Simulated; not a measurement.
# LaSi3Ir, revPBE: a self-consistent calculation at fixed positions

Program: an electronic-structure code (development build), plane waves with its own PAW datasets. The cell matches entry 1534501 of the Crystallography Open Database, at 1.025 times its volume per atom.

## Input

Lengths are in Å, energies in eV and positions fractional. Keys for the starting density, mixing and convergence are left out.

```yaml
crystal:
  lattice:
    - [0.0, 4.31276, 0.0]
    - [4.31276, 0.0, 0.0]
    - [2.15638, 2.15638, -4.954936]
  atoms:
    - { symbol: La, position: [0.0, 0.0, 0.0] }
    - { symbol: Si, position: [0.7615, 0.2615, 0.477] }
    - { symbol: Si, position: [0.2615, 0.7615, 0.477] }
    - { symbol: Ir, position: [0.6553, 0.6553, 0.6894] }
    - { symbol: Si, position: [0.4112, 0.4112, 0.1776] }
kpoints:
  mp_grid: { grid: [5, 5, 4], shift: [0.0, 0.0, 0.0] }
magnetization:
  spin_polarized: false
scf:
  occupations: { method: fermi_dirac }
  lower_state_search: "off"
hamiltonian:
  pseudopotentials: { kind: paw }
  xc: revpbe
basis:
  ecutwfc: 420
```

## Result

- Free energy: -20120.1272 eV per cell, -4024.0254 eV per atom (its zero depends on the PAW datasets)
- Energy extrapolated to zero smearing: -20120.0993 eV per cell
- Valence electrons: 40
- k-points at the start of the run: 33
- Spin: not polarised

Electrons near each atom are the smooth valence density's integral over a sphere (radii in Å: La 1.40, Si 1.40, Ir 1.40). The spheres may overlap, only waves up to 11 Å⁻¹ are summed, and the values aren't ionic charges.

| Atom | Electrons |
|---|---|
| La 1 | 8.24 |
| Si 2 | 3.58 |
| Si 3 | 3.58 |
| Ir 4 | 16.33 |
| Si 5 | 3.52 |

Long-wave Fourier components of the smooth valence density, as its integral over the cell times exp(-iG·r), in electrons:

| h k l | d, Å | Re | Im |
|---|---|---|---|
| 0 0 1 | 4.955 | -1.69 | 9.86 |
| 0 1 0 | 3.954 | -2.71 | 9.30 |
| 0 1 1 | 3.954 | -2.71 | -9.30 |
| 1 0 0 | 3.954 | -2.71 | 9.30 |
| 1 0 1 | 3.954 | -2.71 | -9.30 |
| 1 1 1 | 3.050 | 13.1 | 0.00 |
| 1 -1 0 | 3.050 | 13.1 | 0.00 |
| 0 1 2 | 2.622 | 11.5 | -1.12 |
| 0 1 -1 | 2.622 | 11.5 | 1.12 |
| 1 0 2 | 2.622 | 11.5 | -1.12 |
| 1 0 -1 | 2.622 | 11.5 | 1.12 |
| 1 1 0 | 2.597 | 1.33 | -7.44 |
| 1 1 2 | 2.597 | 1.33 | 7.44 |
| 1 -1 1 | 2.597 | 1.32 | 7.44 |

This state isn't known to be the ground state.
